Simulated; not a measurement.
# Sr2MnO6W, r2SCAN: a self-consistent calculation at fixed positions

Program: an electronic-structure code (development build), plane waves with its own PAW datasets. The cell is a known structure type with other elements put in, at an estimated volume. It was generated, and needn't be a real material.

## Input

Lengths are in Å, energies in eV and positions fractional. Keys for the starting density, mixing and convergence are left out.

```yaml
crystal:
  lattice:
    - [0.0, 5.46904012, 0.0]
    - [5.46904012, 0.0, 0.0]
    - [2.73452057, 2.73452057, -4.23878359]
  atoms:
    - { symbol: Sr, position: [0.75, 0.25, 0.5] }
    - { symbol: Sr, position: [0.25, 0.75, 0.5] }
    - { symbol: Mn, position: [0.0, 0.0, 0.0] }
    - { symbol: O, position: [0.276, 0.276, 0.448] }
    - { symbol: O, position: [0.724, 0.724, 0.552] }
    - { symbol: W, position: [0.5, 0.5, 0.0] }
    - { symbol: O, position: [0.213, 0.289, 0.0] }
    - { symbol: O, position: [0.289, 0.787, 0.0] }
    - { symbol: O, position: [0.787, 0.711, 0.0] }
    - { symbol: O, position: [0.711, 0.213, 0.0] }
kpoints:
  mp_grid: { grid: [4, 4, 4], shift: [0.0, 0.0, 0.5] }
magnetization:
  spin_polarized: false
scf:
  occupations: { method: fermi_dirac }
  lower_state_search: "off"
hamiltonian:
  pseudopotentials: { kind: paw }
  xc: r2scan
basis:
  ecutwfc: 500
```

## Result

- Free energy: -24832.7359 eV per cell, -2483.2736 eV per atom (its zero depends on the PAW datasets)
- Energy extrapolated to zero smearing: -24832.6594 eV per cell
- Valence electrons: 85
- k-points at the start of the run: 12
- Spin: not polarised

Electrons near each atom are the smooth valence density's integral over a sphere (radii in Å: Sr 1.40, Mn 1.40, O 0.95, W 1.40). The spheres may overlap, only waves up to 11 Å⁻¹ are summed, and the values aren't ionic charges.

| Atom | Electrons |
|---|---|
| Sr 1 | 8.01 |
| Sr 2 | 8.01 |
| Mn 3 | 14.90 |
| O 4 | 5.77 |
| O 5 | 5.77 |
| W 6 | 13.45 |
| O 7 | 5.78 |
| O 8 | 5.78 |
| O 9 | 5.78 |
| O 10 | 5.78 |

Long-wave Fourier components of the smooth valence density, as the integral over the cell of the density times exp(-iG·r), in electrons:

| h k l | d, Å | Re | Im |
|---|---|---|---|
| 0 1 0 | 4.596 | 0.53 | 0.00 |
| 1 0 0 | 4.596 | 0.53 | 0.00 |
| 0 1 1 | 4.596 | 0.53 | 0.00 |
| 1 0 1 | 4.596 | 0.53 | 0.00 |
| 0 0 1 | 4.239 | 20.1 | 0.00 |
| 1 1 1 | 3.867 | 17.8 | 0.00 |
| 1 -1 0 | 3.867 | 17.8 | 0.00 |
| 1 1 0 | 2.857 | 16.1 | 0.00 |
| 1 1 2 | 2.857 | 16.1 | 0.00 |
| 1 -1 1 | 2.857 | 16.1 | 0.00 |
| 1 -1 -1 | 2.857 | 16.1 | 0.00 |
| 0 2 1 | 2.735 | 17.8 | 0.00 |
| 2 0 1 | 2.735 | 17.8 | 0.00 |
| 0 1 2 | 2.510 | 7.12 | 0.00 |

This state isn't known to be the ground state. Spin polarisation was switched off, and a magnetic state may lie much lower.
